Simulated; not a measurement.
# Tb2Mn2Ga6, r2SCAN: a self-consistent calculation at fixed positions

Program: an electronic-structure code (development build), plane waves with its own PAW datasets. The cell is a known structure type with other elements put in, at an estimated volume. It was generated, and needn't be a real material.

## Input

Lengths are in Å, energies in eV and positions fractional. Keys for the starting density, mixing and convergence are left out.

```yaml
crystal:
  lattice:
    - [4.27891725, 0.0, 4.27891725]
    - [0.0, 4.27891725, 0.0]
    - [4.27891725, 0.0, -4.27891725]
  atoms:
    - { symbol: Tb, position: [0.0, 0.0, 0.0], spin: 6.0 }
    - { symbol: Tb, position: [0.5, 0.0, 0.5], spin: -6.0 }
    - { symbol: Mn, position: [0.0, 0.5, 0.5], spin: 4.5 }
    - { symbol: Mn, position: [0.5, 0.5, 0.0], spin: -4.5 }
    - { symbol: Ga, position: [0.25, 0.5, 0.75], spin: 0.0 }
    - { symbol: Ga, position: [0.75, 0.5, 0.25], spin: 0.0 }
    - { symbol: Ga, position: [0.0, 0.0, 0.5], spin: 0.0 }
    - { symbol: Ga, position: [0.5, 0.0, 0.0], spin: 0.0 }
    - { symbol: Ga, position: [0.25, 0.5, 0.25], spin: 0.0 }
    - { symbol: Ga, position: [0.75, 0.5, 0.75], spin: 0.0 }
kpoints:
  mp_grid: { grid: [3, 4, 3], shift: [0.0, 0.0, 0.0] }
magnetization:
  spin_polarized: true
scf:
  occupations: { method: methfessel_paxton, width: 0.1137 }
hamiltonian:
  pseudopotentials: { kind: paw }
  xc: r2scan
basis:
  ecutwfc: 500
```

## Result

- Free energy: -50463.7517 eV per cell, -5046.3752 eV per atom (its zero depends on the PAW datasets)
- Energy extrapolated to zero smearing: -50463.7539 eV per cell
- Valence electrons: 146
- k-points at the start of the run: 19 (the crystal's symmetry wasn't imposed)
- Spin: collinear
- Total spin moment of the cell: about 0.0 μB

Electrons near each atom are the smooth valence density's integral over a sphere (radii in Å: Tb 1.40, Mn 1.40, Ga 1.40). The spheres may overlap, only waves up to 11 Å⁻¹ are summed, and the values aren't ionic charges. The spin moments are the program's own, from other spheres that don't overlap.

| Atom | Electrons | Spin moment, μB |
|---|---|---|
| Tb 1 | 16.85 | 6.00 |
| Tb 2 | 16.85 | -6.00 |
| Mn 3 | 16.15 | 1.13 |
| Mn 4 | 16.15 | -1.13 |
| Ga 5 | 12.76 | 0.00 |
| Ga 6 | 12.76 | 0.00 |
| Ga 7 | 12.74 | -0.02 |
| Ga 8 | 12.74 | 0.02 |
| Ga 9 | 12.76 | 0.00 |
| Ga 10 | 12.76 | 0.00 |

Long-wave Fourier components of the smooth valence density, as its integral over the cell times exp(-iG·r), in electrons:

| h k l | d, Å | Re | Im |
|---|---|---|---|
| 0 1 0 | 4.279 | -17.7 | 0.00 |
| 1 0 1 | 4.279 | -17.7 | 0.00 |
| 1 0 -1 | 4.279 | -17.7 | 0.00 |
| 0 0 2 | 3.026 | 26.0 | 0.00 |
| 1 1 1 | 3.026 | 26.0 | 0.00 |
| 1 1 -1 | 3.026 | 26.0 | 0.00 |
| 1 -1 1 | 3.026 | 26.0 | 0.00 |
| 1 -1 -1 | 3.026 | 26.0 | 0.00 |
| 2 0 0 | 3.026 | 26.0 | 0.00 |
| 0 1 2 | 2.470 | 49.6 | 0.00 |
| 0 1 -2 | 2.470 | 49.6 | 0.00 |
| 2 1 0 | 2.470 | 49.6 | 0.00 |
| 2 -1 0 | 2.470 | 49.6 | 0.00 |
| 0 2 0 | 2.139 | 76.0 | 0.00 |

This state isn't known to be the ground state. An open f shell has many self-consistent states, and a run often ends in a higher one.
